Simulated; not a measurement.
# Sn2As4Zn2, a composed functional: a self-consistent calculation at fixed positions

Program: an electronic-structure code (development build), plane waves with its own PAW datasets. The cell is strained, with displaced atoms. It was generated, and needn't be a real material.

## Input

Lengths are in Å, energies in eV and positions fractional. Keys for the starting density, mixing and convergence are left out.

```yaml
crystal:
  lattice:
    - [-0.076061, 5.975164, 0.015947]
    - [5.936558, -0.076061, -0.026155]
    - [2.956403, 2.933604, -5.988342]
  atoms:
    - { symbol: Sn, position: [0.493461, 0.495651, 0.006043] }
    - { symbol: Sn, position: [0.252133, 0.74852, 0.502591] }
    - { symbol: As, position: [0.372771, 0.358817, 0.746966] }
    - { symbol: As, position: [0.646708, 0.118122, 0.252728] }
    - { symbol: As, position: [0.87308, 0.880161, 0.754985] }
    - { symbol: As, position: [0.116212, 0.623124, 0.243957] }
    - { symbol: Zn, position: [0.003151, 0.998657, 0.000479] }
    - { symbol: Zn, position: [0.754035, 0.252166, 0.498157] }
kpoints:
  mp_grid: { grid: [2, 2, 2], shift: [0, 0, 0] }
magnetization:
  spin_polarized: false
scf:
  occupations: { method: methfessel_paxton, width: 0.0218 }
hamiltonian:
  pseudopotentials: { kind: paw }
  xc:
    exchange: pbe
    correlation: pbe
    exx: { coeff: 0.431, omega: 0.117 }
basis:
  ecutwfc: 420
```

## Result

The hybrid ran on the mesh above. Its free energy and density were then corrected to a 4×4×3 mesh, by adding the change that a PBE run showed between the two meshes.

- Free energy: -38135.7610 eV per cell, -4766.9701 eV per atom (its zero depends on the PAW datasets)
- Valence electrons: 112
- k-points at the start of the run: 8
- Spin: not polarised

Electrons near each atom are the smooth valence density's integral over a sphere (radii in Å: Sn 1.40, As 1.40, Zn 1.40). The spheres may overlap, only waves up to 11 Å⁻¹ are summed, and the values aren't ionic charges.

| Atom | Electrons |
|---|---|
| Sn 1 | 12.26 |
| Sn 2 | 12.26 |
| As 3 | 14.16 |
| As 4 | 14.15 |
| As 5 | 14.15 |
| As 6 | 14.17 |
| Zn 7 | 11.26 |
| Zn 8 | 11.23 |

Long-wave Fourier components of the smooth valence density, as its integral over the cell times exp(-iG·r), in electrons:

| h k l | d, Å | Re | Im |
|---|---|---|---|
| 0 0 1 | 5.983 | 0.44 | -0.39 |
| 1 0 0 | 5.356 | 1.12 | 0.15 |
| 0 1 1 | 5.335 | 0.51 | 1.28 |
| 1 0 1 | 5.334 | 2.01 | -1.26 |
| 0 1 0 | 5.299 | 0.48 | -0.27 |
| 1 -1 0 | 4.265 | 0.15 | 1.32 |
| 1 1 1 | 4.158 | -0.02 | -0.41 |
| 1 -1 -1 | 3.489 | 34.3 | -44.1 |
| 1 -1 1 | 3.457 | 38.0 | 42.9 |
| 1 1 2 | 3.418 | 36.9 | -44.0 |
| 1 1 0 | 3.410 | 35.1 | 43.7 |
| 1 0 -1 | 3.325 | -0.78 | 0.44 |
| 0 1 2 | 3.324 | -0.76 | 2.64 |
| 1 0 2 | 3.309 | -3.29 | -1.17 |

This state isn't known to be the ground state.
